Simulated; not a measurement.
# MoSn3, a composed functional: a self-consistent calculation at fixed positions

Program: an electronic-structure code (development build), plane waves with its own PAW datasets. The cell is a known structure type with other elements put in, at an estimated volume. It was generated, and needn't be a real material.

## Input

Lengths are in Å, energies in eV and positions fractional. Keys for the starting density, mixing and convergence are left out.

```yaml
crystal:
  lattice:
    - [4.424384, 0.0, 0.0]
    - [0.0, 4.424384, 0.0]
    - [0.0, 0.0, 4.424384]
  atoms:
    - { symbol: Mo, position: [0.0, 0.0, 0.0] }
    - { symbol: Sn, position: [0.0, 0.5, 0.5] }
    - { symbol: Sn, position: [0.5, 0.0, 0.5] }
    - { symbol: Sn, position: [0.5, 0.5, 0.0] }
kpoints:
  mp_grid: { grid: [3, 3, 3], shift: [0, 0, 0] }
magnetization:
  spin_polarized: false
scf:
  occupations: { method: gaussian, width: 0.0604 }
hamiltonian:
  pseudopotentials: { kind: paw }
  xc: { exchange: pbesol, correlation: pbesol, exx: { coeff: 0.362 } }
basis:
  ecutwfc: 420
```

## Result

The hybrid ran on the mesh above. Its free energy and density were then corrected to a 4×4×4 mesh, by adding the change that a PBEsol run showed between the two meshes.

- Free energy: -22875.3853 eV per cell, -5718.8463 eV per atom (its zero depends on the PAW datasets)
- Valence electrons: 56
- k-points at the start of the run: 4
- Spin: not polarised

Electrons near each atom are the smooth valence density's integral over a sphere (radii in Å: Mo 1.40, Sn 1.40). The spheres may overlap, only waves up to 11 Å⁻¹ are summed, and the values aren't ionic charges.

| Atom | Electrons |
|---|---|
| Mo 1 | 12.38 |
| Sn 2 | 12.26 |
| Sn 3 | 12.26 |
| Sn 4 | 12.26 |

Long-wave Fourier components of the smooth valence density, as its integral over the cell times exp(-iG·r), in electrons:

| h k l | d, Å | Re | Im |
|---|---|---|---|
| 0 0 1 | 4.424 | -0.10 | 0.00 |
| 0 1 0 | 4.424 | -0.10 | 0.00 |
| 1 0 0 | 4.424 | -0.10 | 0.00 |
| 0 1 1 | 3.128 | -0.45 | 0.00 |
| 0 1 -1 | 3.128 | -0.45 | 0.00 |
| 1 0 1 | 3.128 | -0.45 | 0.00 |
| 1 0 -1 | 3.128 | -0.45 | 0.00 |
| 1 1 0 | 3.128 | -0.45 | 0.00 |
| 1 -1 0 | 3.128 | -0.45 | 0.00 |
| 1 1 1 | 2.554 | 27.2 | 0.00 |
| 1 1 -1 | 2.554 | 27.2 | 0.00 |
| 1 -1 1 | 2.554 | 27.2 | 0.00 |
| 1 -1 -1 | 2.554 | 27.2 | 0.00 |
| 0 0 2 | 2.212 | 22.9 | 0.00 |

This state isn't known to be the ground state.
